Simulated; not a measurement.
# F8Ba2Cu2, r2SCAN: a self-consistent calculation at fixed positions

Program: an electronic-structure code (development build), plane waves with its own PAW datasets. The cell is strained, with displaced atoms. It was generated, and needn't be a real material.

## Input

Lengths are in Å, energies in eV and positions fractional. Keys for the starting density, mixing and convergence are left out.

```yaml
crystal:
  lattice:
    - [4.64412, 0.057065, -0.077141]
    - [2.232994, -6.87409, 0.041431]
    - [0.095667, 0.063568, -5.622665]
  atoms:
    - { symbol: F, position: [0.918729, 0.136046, 0.958077] }
    - { symbol: F, position: [0.106315, 0.85374, 0.417083] }
    - { symbol: F, position: [0.439273, 0.021188, 0.666687] }
    - { symbol: F, position: [0.553358, 0.946642, 0.167967] }
    - { symbol: F, position: [0.244116, 0.401975, 0.754305] }
    - { symbol: F, position: [0.662298, 0.614535, 0.234516] }
    - { symbol: F, position: [0.336327, 0.355399, 0.238541] }
    - { symbol: F, position: [0.662654, 0.651921, 0.749731] }
    - { symbol: Ba, position: [0.107003, 0.741014, 0.000189] }
    - { symbol: Ba, position: [0.856723, 0.247339, 0.493052] }
    - { symbol: Cu, position: [0.41535, 0.176221, 0.976898] }
    - { symbol: Cu, position: [0.561395, 0.81304, 0.473047] }
kpoints:
  mp_grid: { grid: [4, 3, 3], shift: [0.5, 0.0, 0.0] }
magnetization:
  spin_polarized: false
scf:
  occupations: { method: fermi_dirac }
  lower_state_search: "off"
hamiltonian:
  pseudopotentials: { kind: paw }
  xc: r2scan
basis:
  ecutwfc: 500
```

## Result

- Free energy: -31681.0014 eV per cell, -2640.0834 eV per atom (its zero depends on the PAW datasets)
- Energy extrapolated to zero smearing: -31680.9323 eV per cell
- Valence electrons: 114
- k-points at the start of the run: 18
- Spin: not polarised

Electrons near each atom are the smooth valence density's integral over a sphere (radii in Å: F 0.96, Ba 1.40, Cu 1.40). The spheres may overlap, only waves up to 11 Å⁻¹ are summed, and the values aren't ionic charges.

| Atom | Electrons |
|---|---|
| F 1 | 6.71 |
| F 2 | 6.75 |
| F 3 | 6.77 |
| F 4 | 6.75 |
| F 5 | 6.70 |
| F 6 | 6.72 |
| F 7 | 6.72 |
| F 8 | 6.71 |
| Ba 9 | 7.33 |
| Ba 10 | 7.28 |
| Cu 11 | 18.65 |
| Cu 12 | 19.25 |

Long-wave Fourier components of the smooth valence density, as the integral over the cell of the density times exp(-iG·r), in electrons:

| h k l | d, Å | Re | Im |
|---|---|---|---|
| 0 1 0 | 6.900 | 17.3 | 2.86 |
| 0 0 1 | 5.619 | 2.07 | -2.28 |
| 1 0 0 | 4.432 | -32.1 | -3.34 |
| 0 1 -1 | 4.405 | -8.15 | -24.7 |
| 1 1 0 | 4.367 | -27.3 | -4.68 |
| 0 1 1 | 4.310 | 8.58 | -26.5 |
| 1 0 1 | 3.547 | 6.18 | -8.82 |
| 1 1 1 | 3.489 | -3.15 | 18.3 |
| 0 2 0 | 3.450 | -21.2 | -0.15 |
| 1 0 -1 | 3.416 | -2.00 | -14.0 |
| 1 1 -1 | 3.408 | -2.78 | 26.5 |
| 1 -1 0 | 3.308 | 6.92 | 3.62 |
| 1 2 0 | 3.228 | 16.1 | -1.13 |
| 0 2 -1 | 2.970 | -10.2 | -31.7 |

This state isn't known to be the ground state.
